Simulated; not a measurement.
# Ca2Cu4O6, PBE: a self-consistent calculation at fixed positions

Program: an electronic-structure code (development build), plane waves with its own PAW datasets. The cell is strained, with displaced atoms. It was generated, and needn't be a real material.

## Input

Lengths are in Å, energies in eV and positions fractional. Keys for the starting density, mixing and convergence are left out.

```yaml
crystal:
  lattice:
    - [9.940545, 0.193393, 0.399459]
    - [0.080695, 4.124525, 0.106032]
    - [0.140723, 0.089521, 3.486467]
  atoms:
    - { symbol: Ca, position: [0.24535, 0.239965, 0.251978] }
    - { symbol: Ca, position: [0.739957, 0.78459, 0.696148] }
    - { symbol: Cu, position: [0.075877, 0.78751, 0.895034] }
    - { symbol: Cu, position: [0.408499, 0.803043, 0.903516] }
    - { symbol: Cu, position: [0.558406, 0.269063, 0.216447] }
    - { symbol: Cu, position: [0.887898, 0.301627, 0.125592] }
    - { symbol: O, position: [0.050001, 0.203706, 0.858813] }
    - { symbol: O, position: [0.412329, 0.196251, 0.884717] }
    - { symbol: O, position: [0.586663, 0.700455, 0.097759] }
    - { symbol: O, position: [0.922248, 0.763426, 0.182991] }
    - { symbol: O, position: [0.254567, 0.740405, 0.612276] }
    - { symbol: O, position: [0.759322, 0.217199, 0.479374] }
kpoints:
  mp_grid: { grid: [2, 5, 5], shift: [0.0, 0.0, 0.0] }
magnetization:
  spin_polarized: false
scf:
  occupations: { method: fermi_dirac, width: 0.0162 }
  lower_state_search: "off"
hamiltonian:
  pseudopotentials: { kind: paw }
  xc: pbe
basis:
  ecutwfc: 420
```

## Result

- Free energy: -33535.3674 eV per cell, -2794.6140 eV per atom (its zero depends on the PAW datasets)
- Energy extrapolated to zero smearing: -33535.3638 eV per cell
- Valence electrons: 132
- k-points at the start of the run: 26
- Spin: not polarised

Electrons near each atom are the smooth valence density's integral over a sphere (radii in Å: Ca 1.40, Cu 1.40, O 0.95). The spheres may overlap, only waves up to 11 Å⁻¹ are summed, and the values aren't ionic charges.

| Atom | Electrons |
|---|---|
| Ca 1 | 8.80 |
| Ca 2 | 9.17 |
| Cu 3 | 19.64 |
| Cu 4 | 19.72 |
| Cu 5 | 18.78 |
| Cu 6 | 19.50 |
| O 7 | 5.71 |
| O 8 | 5.86 |
| O 9 | 5.70 |
| O 10 | 5.65 |
| O 11 | 5.63 |
| O 12 | 5.76 |

Long-wave Fourier components of the smooth valence density, as its integral over the cell times exp(-iG·r), in electrons:

| h k l | d, Å | Re | Im |
|---|---|---|---|
| 1 0 0 | 9.911 | -1.67 | 1.00 |
| 2 0 0 | 4.956 | 18.1 | 7.86 |
| 0 1 0 | 4.118 | 6.73 | -0.19 |
| 1 1 0 | 3.853 | 16.9 | -4.97 |
| 1 -1 0 | 3.756 | -19.8 | -11.1 |
| 0 0 1 | 3.475 | 40.5 | -5.80 |
| 1 0 1 | 3.363 | 22.5 | -1.86 |
| 3 0 0 | 3.304 | -5.98 | -2.48 |
| 2 1 0 | 3.225 | 5.93 | 0.16 |
| 1 0 -1 | 3.201 | -15.5 | -12.3 |
| 2 -1 0 | 3.113 | -4.04 | 0.33 |
| 2 0 1 | 2.957 | 32.4 | 3.57 |
| 2 0 -1 | 2.745 | 29.0 | 13.1 |
| 0 1 1 | 2.722 | -37.1 | 19.9 |

This state isn't known to be the ground state.
